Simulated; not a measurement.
# Ga4YCa, a composed functional: a self-consistent calculation at fixed positions

Program: an electronic-structure code (development build), plane waves with its own PAW datasets. The cell is a known structure type with other elements put in, then strained and with its atoms displaced. It was generated, and needn't be a real material.

## Input

Lengths are in Å, energies in eV and positions fractional. Keys for the starting density, mixing and convergence are left out.

```yaml
crystal:
  lattice:
    - [4.521213, -0.0033, -0.031888]
    - [-2.263464, 3.895445, 0.01156]
    - [-0.05076, -0.008058, 7.194655]
  atoms:
    - { symbol: Ga, position: [0.580265, 0.303831, 0.224201] }
    - { symbol: Ga, position: [0.644732, 0.334368, 0.769048] }
    - { symbol: Ga, position: [0.325315, 0.683309, 0.302256] }
    - { symbol: Ga, position: [0.31918, 0.681181, 0.700558] }
    - { symbol: "Y", position: [0.959674, 0.972377, 0.000751] }
    - { symbol: Ca, position: [0.023535, 0.02841, 0.49708] }
kpoints:
  mp_grid: { grid: [5, 5, 3], shift: [0.0, 0.5, 0.5] }
magnetization:
  spin_polarized: false
scf:
  occupations: { method: fermi_dirac }
  lower_state_search: "off"
hamiltonian:
  pseudopotentials: { kind: paw }
  xc:
    exchange: { pbe: { weight: 1.0, kappa: 0.917, mu: 0.1006 } }
    correlation: lyp
basis:
  ecutwfc: 420
```

## Result

- Free energy: -20465.3398 eV per cell, -3410.8900 eV per atom (its zero depends on the PAW datasets)
- Energy extrapolated to zero smearing: -20465.2865 eV per cell
- Valence electrons: 73
- k-points at the start of the run: 38
- Spin: not polarised

Electrons near each atom are the smooth valence density's integral over a sphere (radii in Å: Ga 1.40, Y 1.40, Ca 1.40). The spheres may overlap, only waves up to 11 Å⁻¹ are summed, and the values aren't ionic charges.

| Atom | Electrons |
|---|---|
| Ga 1 | 12.13 |
| Ga 2 | 12.08 |
| Ga 3 | 12.13 |
| Ga 4 | 12.09 |
| Y 5 | 8.85 |
| Ca 6 | 8.60 |

Long-wave Fourier components of the smooth valence density, as its integral over the cell times exp(-iG·r), in electrons:

| h k l | d, Å | Re | Im |
|---|---|---|---|
| 0 0 1 | 7.194 | -3.60 | -0.08 |
| 1 -1 0 | 3.912 | -5.13 | -3.17 |
| 1 0 0 | 3.907 | -11.1 | -4.73 |
| 0 1 0 | 3.894 | -3.84 | 0.09 |
| 0 0 2 | 3.597 | -22.4 | -0.35 |
| 1 -1 -1 | 3.453 | 3.39 | -4.76 |
| 1 0 -1 | 3.453 | 3.05 | 7.06 |
| 0 1 -1 | 3.428 | 1.94 | -3.96 |
| 0 1 1 | 3.421 | 0.43 | -7.92 |
| 1 -1 1 | 3.421 | 2.58 | -9.44 |
| 1 0 1 | 3.414 | -2.59 | 12.2 |
| 1 0 -2 | 2.664 | 27.4 | 1.24 |
| 1 -1 -2 | 2.663 | 23.5 | 5.82 |
| 0 1 -2 | 2.645 | 22.6 | 2.18 |

This state isn't known to be the ground state.
